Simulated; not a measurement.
# O6Ba2MoMn, PBE +U: a self-consistent calculation at fixed positions

Program: an electronic-structure code (development build), plane waves with its own PAW datasets. The cell is strained, with displaced atoms. It was generated, and needn't be a real material.

## Input

Lengths are in Å, energies in eV and positions fractional. Keys for the starting density, mixing and convergence are left out.

```yaml
crystal:
  lattice:
    - [-0.053397, 4.065451, 4.145485]
    - [4.179663, -0.036083, 4.128171]
    - [4.150426, 4.0189, -0.006846]
  atoms:
    - { symbol: O, position: [0.703278, 0.266516, 0.301239] }
    - { symbol: O, position: [0.304139, 0.753794, 0.261248] }
    - { symbol: O, position: [0.264839, 0.753634, 0.717898] }
    - { symbol: O, position: [0.773776, 0.242711, 0.726727] }
    - { symbol: O, position: [0.254188, 0.251155, 0.72455] }
    - { symbol: O, position: [0.731682, 0.73817, 0.26648] }
    - { symbol: Ba, position: [0.243671, 0.234791, 0.257561] }
    - { symbol: Ba, position: [0.752499, 0.785045, 0.742651] }
    - { symbol: Mo, position: [0.508696, 0.525626, 0.516208], spin: 1.0 }
    - { symbol: Mn, position: [0.985045, 0.00699, 0.006659], spin: 2.25 }
kpoints:
  mp_grid: { grid: [4, 4, 4], shift: [0.5, 0.0, 0.0] }
magnetization:
  spin_polarized: true
scf:
  occupations: { method: cold, width: 0.0685 }
hamiltonian:
  pseudopotentials: { kind: paw }
  xc: pbe
  hubbard:
    projectors: all-electron-ortho-atomic
    sites:
      - { species: Mn, l: d, u_eff: 4.78 }
      - { species: Mo, l: d, u_eff: 2.84 }
    double_counting: amf
basis:
  ecutwfc: 420
```

## Result

- Free energy: -24168.3856 eV per cell, -2416.8386 eV per atom (its zero depends on the PAW datasets)
- Energy extrapolated to zero smearing: -24168.3856 eV per cell
- Valence electrons: 85
- k-points at the start of the run: 32
- Spin: collinear
- Total spin moment of the cell: about 1.0 μB

Electrons near each atom are the smooth valence density's integral over a sphere (radii in Å: O 0.95, Ba 1.40, Mo 1.40, Mn 1.40). The spheres may overlap, only waves up to 11 Å⁻¹ are summed, and the values aren't ionic charges. The spin moments are the program's own, from other spheres that don't overlap.

| Atom | Electrons | Spin moment, μB |
|---|---|---|
| O 1 | 5.66 | 0.01 |
| O 2 | 5.72 | 0.01 |
| O 3 | 5.76 | 0.01 |
| O 4 | 5.72 | 0.01 |
| O 5 | 5.61 | 0.01 |
| O 6 | 5.77 | 0.00 |
| Ba 7 | 7.40 | 0.00 |
| Ba 8 | 7.40 | 0.00 |
| Mo 9 | 13.86 | 0.01 |
| Mn 10 | 14.20 | 0.78 |

Long-wave Fourier components of the smooth valence density, as its integral over the cell times exp(-iG·r), in electrons:

| h k l | d, Å | Re | Im |
|---|---|---|---|
| 1 0 0 | 4.814 | -1.50 | 1.74 |
| 0 1 0 | 4.787 | 3.68 | 0.81 |
| 0 0 1 | 4.741 | -3.89 | 0.63 |
| 1 1 1 | 4.731 | -2.58 | 3.76 |
| 0 1 1 | 4.191 | 21.4 | -0.46 |
| 1 1 0 | 4.140 | 20.8 | -3.80 |
| 1 0 1 | 4.060 | 21.4 | 2.32 |
| 1 0 -1 | 2.954 | 16.0 | -2.14 |
| 1 -1 0 | 2.946 | 15.7 | 3.64 |
| 1 2 1 | 2.937 | 13.7 | -6.53 |
| 2 1 1 | 2.902 | 15.6 | 1.07 |
| 0 1 -1 | 2.895 | 14.7 | -0.72 |
| 1 1 2 | 2.887 | 15.2 | -0.43 |
| 1 -1 -1 | 2.536 | 6.27 | 1.13 |

This state isn't known to be the ground state.
